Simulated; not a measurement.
# Ho2Cs2Se6Zn2, PBE: a self-consistent calculation at fixed positions

Program: an electronic-structure code (development build), plane waves with its own PAW datasets. The cell is strained, with displaced atoms. It was generated, and needn't be a real material.

## Input

Lengths are in Å, energies in eV and positions fractional. Keys for the starting density, mixing and convergence are left out.

```yaml
crystal:
  lattice:
    - [4.071249, -0.041988, -0.003834]
    - [2.116061, -7.842981, 0.105734]
    - [0.010121, 0.148365, -11.306044]
  atoms:
    - { symbol: Ho, position: [0.001375, 0.984375, 0.009872] }
    - { symbol: Ho, position: [0.033084, 0.988918, 0.504202] }
    - { symbol: Cs, position: [0.73266, 0.510441, 0.749239] }
    - { symbol: Cs, position: [0.318785, 0.462178, 0.255574] }
    - { symbol: Se, position: [0.416547, 0.227049, 0.933051] }
    - { symbol: Se, position: [0.578671, 0.766921, 0.440296] }
    - { symbol: Se, position: [0.581521, 0.76349, 0.073602] }
    - { symbol: Se, position: [0.406499, 0.223626, 0.5677] }
    - { symbol: Se, position: [0.021552, 0.899105, 0.737352] }
    - { symbol: Se, position: [0.949592, 0.085165, 0.251657] }
    - { symbol: Zn, position: [0.489888, 0.068555, 0.747957] }
    - { symbol: Zn, position: [0.514876, 0.928549, 0.250784] }
kpoints:
  mp_grid: { grid: [5, 3, 2], shift: [0.5, 0.5, 0.5] }
magnetization:
  spin_polarized: false
scf:
  occupations: { method: fermi_dirac }
  lower_state_search: "off"
hamiltonian:
  pseudopotentials: { kind: paw }
  xc: pbe
basis:
  ecutwfc: 420
```

## Result

- Free energy: -73442.7002 eV per cell, -6120.2250 eV per atom (its zero depends on the PAW datasets)
- Energy extrapolated to zero smearing: -73441.9961 eV per cell
- Valence electrons: 180
- k-points at the start of the run: 15
- Spin: not polarised

Electrons near each atom are the smooth valence density's integral over a sphere (radii in Å: Ho 1.40, Cs 1.40, Se 1.40, Zn 1.40). The spheres may overlap, only waves up to 11 Å⁻¹ are summed, and the values aren't ionic charges.

| Atom | Electrons |
|---|---|
| Ho 1 | 18.92 |
| Ho 2 | 19.02 |
| Cs 3 | 6.69 |
| Cs 4 | 6.68 |
| Se 5 | 15.06 |
| Se 6 | 15.12 |
| Se 7 | 15.15 |
| Se 8 | 15.10 |
| Se 9 | 15.22 |
| Se 10 | 15.23 |
| Zn 11 | 11.56 |
| Zn 12 | 11.53 |

Long-wave Fourier components of the smooth valence density, as its integral over the cell times exp(-iG·r), in electrons:

| h k l | d, Å | Re | Im |
|---|---|---|---|
| 0 0 1 | 11.303 | -2.49 | -0.60 |
| 0 1 0 | 7.819 | 76.7 | 3.61 |
| 0 1 -1 | 6.513 | -16.7 | 0.27 |
| 0 1 1 | 6.351 | 13.3 | -1.42 |
| 0 0 2 | 5.652 | 11.8 | -6.70 |
| 0 1 -2 | 4.640 | 5.01 | 7.87 |
| 0 1 2 | 4.523 | 11.1 | -2.32 |
| 1 1 0 | 3.959 | 7.37 | 0.81 |
| 1 0 0 | 3.920 | -9.29 | -1.64 |
| 0 2 0 | 3.909 | 12.5 | 5.04 |
| 0 0 3 | 3.768 | 1.19 | -1.05 |
| 1 1 -1 | 3.742 | 22.7 | 7.26 |
| 1 1 1 | 3.731 | -22.4 | 0.50 |
| 0 2 -1 | 3.726 | 0.02 | 1.80 |

This state isn't known to be the ground state.
